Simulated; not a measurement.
# RhNd2In8, a composed functional: a self-consistent calculation at fixed positions

Program: an electronic-structure code (development build), plane waves with its own PAW datasets. The cell is a known structure type with other elements put in, at an estimated volume. It was generated, and needn't be a real material.

## Input

Lengths are in Å, energies in eV and positions fractional. Keys for the starting density, mixing and convergence are left out.

```yaml
crystal:
  lattice:
    - [4.693989, 0.0, 0.0]
    - [0.0, 4.693989, 0.0]
    - [0.0, 0.0, 12.280577]
  atoms:
    - { symbol: Rh, position: [0.0, 0.0, 0.5] }
    - { symbol: Nd, position: [0.0, 0.0, 0.80526] }
    - { symbol: Nd, position: [0.0, 0.0, 0.19474] }
    - { symbol: In, position: [0.5, 0.0, 0.0] }
    - { symbol: In, position: [0.0, 0.5, 0.0] }
    - { symbol: In, position: [0.0, 0.5, 0.61836] }
    - { symbol: In, position: [0.5, 0.0, 0.61836] }
    - { symbol: In, position: [0.0, 0.5, 0.38164] }
    - { symbol: In, position: [0.5, 0.0, 0.38164] }
    - { symbol: In, position: [0.5, 0.5, 0.80366] }
    - { symbol: In, position: [0.5, 0.5, 0.19634] }
kpoints:
  mp_grid: { grid: [4, 4, 2], shift: [0.5, 0.5, 0.5] }
magnetization:
  spin_polarized: false
scf:
  occupations: { method: fermi_dirac }
  lower_state_search: standard
hamiltonian:
  pseudopotentials: { kind: paw }
  xc: { exchange: r2scan, correlation: pbe }
basis:
  ecutwfc: 500
```

## Result

- Free energy: -65995.5296 eV per cell, -5999.5936 eV per atom (its zero depends on the PAW datasets)
- Energy extrapolated to zero smearing: -65995.1563 eV per cell
- Valence electrons: 149
- k-points at the start of the run: 16 (the crystal's symmetry wasn't imposed)
- Spin: not polarised

Electrons near each atom are the smooth valence density's integral over a sphere (radii in Å: Rh 1.40, Nd 1.40, In 1.40). The spheres may overlap, only waves up to 11 Å⁻¹ are summed, and the values aren't ionic charges.

| Atom | Electrons |
|---|---|
| Rh 1 | 16.34 |
| Nd 2 | 11.55 |
| Nd 3 | 11.55 |
| In 4 | 11.41 |
| In 5 | 11.41 |
| In 6 | 11.50 |
| In 7 | 11.49 |
| In 8 | 11.49 |
| In 9 | 11.50 |
| In 10 | 11.44 |
| In 11 | 11.44 |

Long-wave Fourier components of the smooth valence density, as its integral over the cell times exp(-iG·r), in electrons:

| h k l | d, Å | Re | Im |
|---|---|---|---|
| 0 0 1 | 12.281 | -11.0 | 0.00 |
| 0 0 2 | 6.140 | 6.29 | 0.00 |
| 0 1 0 | 4.694 | 13.6 | 0.00 |
| 1 0 0 | 4.694 | 13.6 | 0.00 |
| 0 1 1 | 4.385 | -13.8 | 0.00 |
| 0 1 -1 | 4.385 | -13.8 | 0.00 |
| 1 0 1 | 4.385 | -13.8 | 0.00 |
| 1 0 -1 | 4.385 | -13.8 | 0.00 |
| 0 0 3 | 4.093 | -2.69 | 0.00 |
| 0 1 2 | 3.729 | 13.9 | 0.00 |
| 0 1 -2 | 3.729 | 13.9 | 0.00 |
| 1 0 2 | 3.729 | 13.9 | 0.00 |
| 1 0 -2 | 3.729 | 13.9 | 0.00 |
| 1 1 0 | 3.319 | -6.75 | 0.00 |

This state isn't known to be the ground state.
